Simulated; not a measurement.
# SiCaCd4Li2, HSE06: a self-consistent calculation at fixed positions

Program: an electronic-structure code (development build), plane waves with its own PAW datasets. The cell is a known structure type with other elements put in, at an estimated volume. It was generated, and needn't be a real material.

## Input

Lengths are in Å, energies in eV and positions fractional. Keys for the starting density, mixing and convergence are left out.

```yaml
crystal:
  lattice:
    - [-2.988314, 2.988314, 3.840342]
    - [2.988314, -2.988314, 3.840342]
    - [2.988314, 2.988314, -3.840342]
  atoms:
    - { symbol: Si, position: [0.0, 0.0, 0.0] }
    - { symbol: Ca, position: [0.5, 0.5, 0.0] }
    - { symbol: Cd, position: [0.331, 0.331, 0.378] }
    - { symbol: Cd, position: [0.669, 0.047, 0.0] }
    - { symbol: Cd, position: [0.953, 0.953, 0.622] }
    - { symbol: Cd, position: [0.047, 0.669, 0.0] }
    - { symbol: Li, position: [0.75, 0.25, 0.5] }
    - { symbol: Li, position: [0.25, 0.75, 0.5] }
kpoints:
  mp_grid: { grid: [2, 2, 3], shift: [0, 0, 0] }
magnetization:
  spin_polarized: false
scf:
  occupations: { method: fermi_dirac, width: 0.0224 }
hamiltonian:
  pseudopotentials: { kind: paw }
  xc: hse06
basis:
  ecutwfc: 420
```

## Result

The hybrid ran on the mesh above. Its free energy and density were then corrected to a 4×4×4 mesh, by adding the change that a PBE run showed between the two meshes.

- Free energy: -35880.1467 eV per cell, -4485.0183 eV per atom (its zero depends on the PAW datasets)
- Valence electrons: 100
- k-points at the start of the run: 6
- Spin: not polarised

Electrons near each atom are the smooth valence density's integral over a sphere (radii in Å: Si 1.40, Ca 1.40, Cd 1.40, Li 1.40). The spheres may overlap, only waves up to 11 Å⁻¹ are summed, and the values aren't ionic charges.

| Atom | Electrons |
|---|---|
| Si 1 | 7.17 |
| Ca 2 | 8.58 |
| Cd 3 | 19.35 |
| Cd 4 | 19.34 |
| Cd 5 | 19.36 |
| Cd 6 | 19.34 |
| Li 7 | 3.43 |
| Li 8 | 3.43 |

Long-wave Fourier components of the smooth valence density, as its integral over the cell times exp(-iG·r), in electrons:

| h k l | d, Å | Re | Im |
|---|---|---|---|
| 1 0 0 | 4.717 | 10.7 | 0.01 |
| 0 1 0 | 4.717 | 10.7 | 0.01 |
| 0 1 -1 | 4.717 | 10.7 | 0.00 |
| 1 0 -1 | 4.717 | 10.7 | 0.00 |
| 0 0 1 | 4.226 | 13.6 | -0.01 |
| 1 -1 0 | 4.226 | 13.7 | 0.00 |
| 1 1 -1 | 3.840 | -8.75 | 0.01 |
| 1 -1 1 | 2.988 | -28.1 | 0.00 |
| 1 -1 -1 | 2.988 | -28.1 | 0.00 |
| 0 2 -1 | 2.842 | 8.29 | -43.4 |
| 1 1 0 | 2.842 | 8.31 | 43.5 |
| 1 1 -2 | 2.842 | 8.30 | 43.4 |
| 2 0 -1 | 2.842 | 8.29 | -43.4 |
| 0 1 1 | 2.524 | -12.1 | 23.4 |

This state isn't known to be the ground state.
